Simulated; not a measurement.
# Nb2Ni6, a composed functional: a self-consistent calculation at fixed positions

Program: an electronic-structure code (development build), plane waves with its own PAW datasets. The cell is a slab in vacuum. It was generated, and needn't be a real material.

## Input

Lengths are in Å, energies in eV and positions fractional. Keys for the starting density, mixing and convergence are left out.

```yaml
crystal:
  lattice:
    - [3.737684, 0.0, 0.0]
    - [0.02453, 3.709894, 0.0]
    - [0.0, 0.0, 23.01249546]
  atoms:
    - { symbol: Nb, position: [0.377563, 0.480926, 0.45307199] }
    - { symbol: Nb, position: [0.881547, 0.845724, 0.63063545] }
    - { symbol: Ni, position: [0.932694, 0.904539, 0.46532528] }
    - { symbol: Ni, position: [0.417775, 0.379904, 0.62646938] }
    - { symbol: Ni, position: [0.892341, 0.344863, 0.37741776] }
    - { symbol: Ni, position: [0.414197, 0.920433, 0.55111279] }
    - { symbol: Ni, position: [0.385928, 0.829481, 0.36936455] }
    - { symbol: Ni, position: [0.85298, 0.398516, 0.53534398] }
kpoints:
  mp_grid: { grid: [5, 5, 1], shift: [0.0, 0.5, 0.0] }
magnetization:
  spin_polarized: false
scf:
  occupations: { method: fermi_dirac }
  lower_state_search: "off"
hamiltonian:
  pseudopotentials: { kind: paw }
  xc: { exchange: { pbe: 0.89, rpbe: 0.11 }, correlation: lda }
efield:
  axis: 3
  dipole_correction: true
  amplitude: -0.239
basis:
  ecutwfc: 420
```

## Result

- Free energy: -44419.7746 eV per cell, -5552.4718 eV per atom (its zero depends on the PAW datasets)
- Energy extrapolated to zero smearing: -44419.6712 eV per cell
- Valence electrons: 134
- k-points at the start of the run: 13
- Spin: not polarised

Electrons near each atom are the smooth valence density's integral over a sphere (radii in Å: Nb 1.40, Ni 1.38). The spheres may overlap, only waves up to 11 Å⁻¹ are summed, and the values aren't ionic charges.

| Atom | Electrons |
|---|---|
| Nb 1 | 11.51 |
| Nb 2 | 11.22 |
| Ni 3 | 17.90 |
| Ni 4 | 17.71 |
| Ni 5 | 17.50 |
| Ni 6 | 17.76 |
| Ni 7 | 17.51 |
| Ni 8 | 17.76 |

Long-wave Fourier components of the smooth valence density, as the integral over the cell of the density times exp(-iG·r), in electrons:

| h k l | d, Å | Re | Im |
|---|---|---|---|
| 0 0 1 | 23.012 | -110 | -1.37 |
| 0 0 2 | 11.506 | 54.3 | 1.41 |
| 0 0 3 | 7.671 | 2.08 | 0.91 |
| 0 0 4 | 5.753 | -30.1 | -5.43 |
| 0 0 5 | 4.603 | 22.6 | 10.2 |
| 0 0 6 | 3.835 | 4.71 | -12.3 |
| 1 0 0 | 3.738 | -2.75 | 2.32 |
| 0 1 0 | 3.710 | -2.41 | 3.02 |
| 1 0 1 | 3.689 | 0.08 | -11.6 |
| 1 0 -1 | 3.689 | 0.04 | 4.62 |
| 0 1 1 | 3.663 | 5.39 | -5.52 |
| 0 1 -1 | 3.663 | -3.90 | -0.39 |
| 1 0 2 | 3.555 | 5.95 | 19.8 |
| 1 0 -2 | 3.555 | 6.69 | -7.47 |

This state isn't known to be the ground state. Spin polarisation was switched off, and a magnetic state may lie much lower.
